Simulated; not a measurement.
# KCrF6Cs2, PBE: a self-consistent calculation at fixed positions

Program: an electronic-structure code (development build), plane waves with its own PAW datasets. The cell matches entry 1532263 of the Crystallography Open Database, at 1.016 times its volume per atom.

## Input

Lengths are in Å, energies in eV and positions fractional. Keys for the starting density, mixing and convergence are left out.

```yaml
crystal:
  lattice:
    - [0.0, 4.526418, 4.526418]
    - [4.526418, 0.0, 4.526418]
    - [4.526418, 4.526418, 0.0]
  atoms:
    - { symbol: K, position: [0.5, 0.5, 0.5] }
    - { symbol: Cr, position: [0.0, 0.0, 0.0] }
    - { symbol: F, position: [0.785, 0.215, 0.215] }
    - { symbol: F, position: [0.215, 0.785, 0.215] }
    - { symbol: F, position: [0.215, 0.785, 0.785] }
    - { symbol: F, position: [0.785, 0.215, 0.785] }
    - { symbol: F, position: [0.215, 0.215, 0.785] }
    - { symbol: F, position: [0.785, 0.785, 0.215] }
    - { symbol: Cs, position: [0.25, 0.25, 0.25] }
    - { symbol: Cs, position: [0.75, 0.75, 0.75] }
kpoints:
  mp_grid: { grid: [4, 4, 4], shift: [0.0, 0.0, 0.0] }
magnetization:
  spin_polarized: false
scf:
  occupations: { method: fermi_dirac }
  lower_state_search: "off"
hamiltonian:
  pseudopotentials: { kind: paw }
  xc: pbe
basis:
  ecutwfc: 420
```

## Result

- Free energy: -21117.0306 eV per cell, -2111.7031 eV per atom (its zero depends on the PAW datasets)
- Energy extrapolated to zero smearing: -21116.8243 eV per cell
- Valence electrons: 83
- k-points at the start of the run: 8
- Spin: not polarised

Electrons near each atom are the smooth valence density's integral over a sphere (radii in Å: K 1.40, Cr 1.40, F 0.96, Cs 1.40). The spheres may overlap, only waves up to 11 Å⁻¹ are summed, and the values aren't ionic charges.

| Atom | Electrons |
|---|---|
| K 1 | 7.89 |
| Cr 2 | 14.06 |
| F 3 | 6.70 |
| F 4 | 6.70 |
| F 5 | 6.70 |
| F 6 | 6.70 |
| F 7 | 6.70 |
| F 8 | 6.70 |
| Cs 9 | 6.70 |
| Cs 10 | 6.70 |

Long-wave Fourier components of the smooth valence density, as its integral over the cell times exp(-iG·r), in electrons:

| h k l | d, Å | Re | Im |
|---|---|---|---|
| 0 1 0 | 5.227 | 13.3 | 0.00 |
| 1 0 0 | 5.227 | 13.3 | 0.00 |
| 1 1 1 | 5.227 | 13.3 | 0.00 |
| 0 0 1 | 5.227 | 13.3 | 0.00 |
| 0 1 1 | 4.526 | 21.3 | 0.00 |
| 1 0 1 | 4.526 | 21.3 | 0.00 |
| 1 1 0 | 4.526 | 21.3 | 0.00 |
| 1 -1 0 | 3.201 | 12.5 | 0.00 |
| 1 2 1 | 3.201 | 12.5 | 0.00 |
| 2 1 1 | 3.201 | 12.5 | 0.00 |
| 0 1 -1 | 3.201 | 12.5 | 0.00 |
| 1 0 -1 | 3.201 | 12.5 | 0.00 |
| 1 1 2 | 3.201 | 12.5 | 0.00 |
| 0 1 2 | 2.729 | 2.18 | 0.00 |

This state isn't known to be the ground state.
